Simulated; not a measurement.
# Eu4Bi4P6, PBE: a self-consistent calculation at fixed positions

Program: an electronic-structure code (development build), plane waves with its own PAW datasets. The cell is a known structure type with other elements put in, then strained and with its atoms displaced. It was generated, and needn't be a real material.

## Input

Lengths are in Å, energies in eV and positions fractional. Keys for the starting density, mixing and convergence are left out.

```yaml
crystal:
  lattice:
    - [0.00576, 4.389352, 0.000554]
    - [8.337224, -2.183752, -0.007838]
    - [-0.980582, 2.192132, -9.859958]
  atoms:
    - { symbol: Eu, position: [0.272524, 0.868794, 0.331849] }
    - { symbol: Eu, position: [0.726723, 0.121925, 0.666437] }
    - { symbol: Eu, position: [0.395152, 0.73531, 0.952509] }
    - { symbol: Eu, position: [0.601661, 0.26379, 0.050072] }
    - { symbol: Bi, position: [0.041918, 0.766613, 0.68614] }
    - { symbol: Bi, position: [0.955315, 0.236015, 0.314647] }
    - { symbol: Bi, position: [0.406088, 0.472827, 0.649745] }
    - { symbol: Bi, position: [0.600993, 0.528363, 0.346491] }
    - { symbol: P, position: [0.057829, 0.021335, 0.884992] }
    - { symbol: P, position: [0.932745, 0.975251, 0.119384] }
    - { symbol: P, position: [0.150465, 0.503235, 0.205228] }
    - { symbol: P, position: [0.853963, 0.491489, 0.792939] }
    - { symbol: P, position: [0.380233, 0.227393, 0.457309] }
    - { symbol: P, position: [0.61231, 0.765679, 0.538308] }
kpoints:
  mp_grid: { grid: [4, 2, 2], shift: [0.5, 0.0, 0.0] }
magnetization:
  spin_polarized: false
scf:
  occupations: { method: fermi_dirac }
  lower_state_search: "off"
hamiltonian:
  pseudopotentials: { kind: paw }
  xc: pbe
basis:
  ecutwfc: 420
```

## Result

- Free energy: -89161.0891 eV per cell, -6368.6492 eV per atom (its zero depends on the PAW datasets)
- Energy extrapolated to zero smearing: -89159.3045 eV per cell
- Valence electrons: 158
- k-points at the start of the run: 8
- Spin: not polarised

Electrons near each atom are the smooth valence density's integral over a sphere (radii in Å: Eu 1.40, Bi 1.40, P 1.39). The spheres may overlap, only waves up to 11 Å⁻¹ are summed, and the values aren't ionic charges.

| Atom | Electrons |
|---|---|
| Eu 1 | 14.70 |
| Eu 2 | 14.70 |
| Eu 3 | 14.69 |
| Eu 4 | 14.70 |
| Bi 5 | 13.00 |
| Bi 6 | 13.02 |
| Bi 7 | 13.00 |
| Bi 8 | 13.03 |
| P 9 | 4.39 |
| P 10 | 4.39 |
| P 11 | 4.63 |
| P 12 | 4.59 |
| P 13 | 4.63 |
| P 14 | 4.65 |

Long-wave Fourier components of the smooth valence density, as its integral over the cell times exp(-iG·r), in electrons:

| h k l | d, Å | Re | Im |
|---|---|---|---|
| 0 0 1 | 9.861 | -12.2 | -0.70 |
| 0 1 0 | 8.300 | -4.20 | 0.68 |
| 0 1 -1 | 6.682 | 15.2 | -0.81 |
| 0 1 1 | 6.063 | -7.49 | 0.56 |
| 0 0 2 | 4.931 | -14.4 | -0.51 |
| 0 1 -2 | 4.435 | 15.3 | 0.15 |
| 1 0 0 | 4.173 | -15.3 | 0.36 |
| 1 -1 1 | 4.167 | -15.0 | 0.37 |
| 0 2 0 | 4.150 | -19.3 | 0.11 |
| 1 0 1 | 4.130 | -11.0 | -0.14 |
| 1 -1 0 | 4.125 | -11.8 | 0.25 |
| 0 1 2 | 4.067 | -12.1 | -0.56 |
| 0 2 -1 | 3.967 | -27.2 | -1.13 |
| 0 2 1 | 3.697 | -1.69 | 1.52 |

This state isn't known to be the ground state.
